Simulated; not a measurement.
# Ge2NdAg2, PBE: a self-consistent calculation at fixed positions

Program: an electronic-structure code (development build), plane waves with its own PAW datasets. The cell is a known structure type with other elements put in, then strained and with its atoms displaced. It was generated, and needn't be a real material.

## Input

Lengths are in Å, energies in eV and positions fractional. Keys for the starting density, mixing and convergence are left out.

```yaml
crystal:
  lattice:
    - [0.001224, 4.492299, -0.002757]
    - [4.495463, 0.001224, 0.000318]
    - [2.247977, 2.249939, -5.179457]
  atoms:
    - { symbol: Ge, position: [0.368282, 0.368544, 0.254117] }
    - { symbol: Ge, position: [0.623751, 0.617678, 0.747824] }
    - { symbol: Nd, position: [0.000793, 0.001826, 0.99821] }
    - { symbol: Ag, position: [0.753257, 0.240109, 0.498794] }
    - { symbol: Ag, position: [0.249248, 0.754047, 0.500708] }
kpoints:
  mp_grid: { grid: [5, 5, 4], shift: [0.0, 0.5, 0.0] }
magnetization:
  spin_polarized: false
scf:
  occupations: { method: fermi_dirac }
  lower_state_search: "off"
hamiltonian:
  pseudopotentials: { kind: paw }
  xc: pbe
basis:
  ecutwfc: 420
```

## Result

- Free energy: -31102.1804 eV per cell, -6220.4361 eV per atom (its zero depends on the PAW datasets)
- Energy extrapolated to zero smearing: -31101.8389 eV per cell
- Valence electrons: 80
- k-points at the start of the run: 51
- Spin: not polarised

Electrons near each atom are the smooth valence density's integral over a sphere (radii in Å: Ge 1.40, Nd 1.40, Ag 1.40). The spheres may overlap, only waves up to 11 Å⁻¹ are summed, and the values aren't ionic charges.

| Atom | Electrons |
|---|---|
| Ge 1 | 13.03 |
| Ge 2 | 13.02 |
| Nd 3 | 11.37 |
| Ag 4 | 18.29 |
| Ag 5 | 18.29 |

Long-wave Fourier components of the smooth valence density, as its integral over the cell times exp(-iG·r), in electrons:

| h k l | d, Å | Re | Im |
|---|---|---|---|
| 0 0 1 | 5.178 | -22.7 | 0.07 |
| 0 1 0 | 4.124 | -5.69 | -0.78 |
| 0 1 1 | 4.123 | -8.11 | -0.61 |
| 1 0 1 | 4.123 | -7.14 | -0.24 |
| 1 0 0 | 4.119 | -6.32 | -0.44 |
| 1 1 1 | 3.179 | 0.59 | 0.89 |
| 1 -1 0 | 3.177 | 0.65 | 0.37 |
| 1 0 2 | 2.739 | 19.0 | 0.27 |
| 0 1 -1 | 2.738 | 18.0 | 0.50 |
| 0 1 2 | 2.738 | 20.6 | 0.51 |
| 1 0 -1 | 2.736 | 18.7 | 0.33 |
| 1 1 2 | 2.710 | 28.5 | 0.32 |
| 1 -1 1 | 2.709 | 28.9 | -0.47 |
| 1 1 0 | 2.708 | 28.7 | 0.13 |

This state isn't known to be the ground state.
